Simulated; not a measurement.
# Hg2Pd2, LDA with spin-orbit coupling: a self-consistent calculation at fixed positions

Program: an electronic-structure code (development build), plane waves with its own PAW datasets. The cell is a known structure type with other elements put in, at an estimated volume. It was generated, and needn't be a real material.

## Input

Lengths are in Å, energies in eV and positions fractional. Keys for the starting density, mixing and convergence are left out.

```yaml
crystal:
  lattice:
    - [3.84076835, 0.0, 0.0]
    - [-1.92038368, 3.32620356, 0.0]
    - [0.0, 0.0, 5.35379785]
  atoms:
    - { symbol: Hg, position: [0.3333, 0.6667, 0.25] }
    - { symbol: Hg, position: [0.6666, 0.3333, 0.75] }
    - { symbol: Pd, position: [0.0, 0.0, 0.0], spin: 1, spin_axis: [0.0, 0.0, 1.0] }
    - { symbol: Pd, position: [0.0, 0.0, 0.5], spin: 1, spin_axis: [0.0, 0.0, 1.0] }
kpoints:
  mp_grid: { grid: [5, 5, 4], shift: [0.0, 0.0, 0.0] }
magnetization:
  noncollinear: true
  spin_orbit: true
scf:
  occupations: { method: fermi_dirac, width: 0.0111 }
hamiltonian:
  pseudopotentials: { kind: paw_fr }
  xc: lda
basis:
  ecutwfc: 420
```

## Result

- Free energy: -40815.8005 eV per cell, -10203.9501 eV per atom (its zero depends on the PAW datasets)
- Energy extrapolated to zero smearing: -40815.7995 eV per cell
- Valence electrons: 76
- k-points at the start of the run: 45
- Spin: spinor wavefunctions, with every site's spin moment under 0.01 μB

Electrons near each atom are the smooth valence density's integral over a sphere (radii in Å: Hg 1.40, Pd 1.40). The spheres may overlap, only waves up to 11 Å⁻¹ are summed, and the values aren't ionic charges.

| Atom | Electrons |
|---|---|
| Hg 1 | 18.90 |
| Hg 2 | 18.90 |
| Pd 3 | 17.67 |
| Pd 4 | 17.67 |

Long-wave Fourier components of the smooth valence density, as its integral over the cell times exp(-iG·r), in electrons:

| h k l | d, Å | Re | Im |
|---|---|---|---|
| 0 1 0 | 3.326 | 11.6 | 0.00 |
| 1 0 0 | 3.326 | 11.6 | 0.00 |
| 1 -1 0 | 3.326 | 11.6 | 0.00 |
| 0 1 1 | 2.825 | 20.4 | 0.00 |
| 0 1 -1 | 2.825 | -20.4 | 0.00 |
| 1 0 1 | 2.825 | -20.4 | -0.01 |
| 1 0 -1 | 2.825 | 20.4 | 0.01 |
| 1 -1 1 | 2.825 | 20.4 | 0.01 |
| 1 -1 -1 | 2.825 | -20.4 | -0.01 |
| 0 0 2 | 2.677 | -1.37 | 0.00 |
| 0 1 2 | 2.085 | 24.0 | 0.00 |
| 0 1 -2 | 2.085 | 24.0 | 0.00 |
| 1 0 2 | 2.085 | 24.0 | 0.00 |
| 1 0 -2 | 2.085 | 24.0 | 0.00 |

This state isn't known to be the ground state.
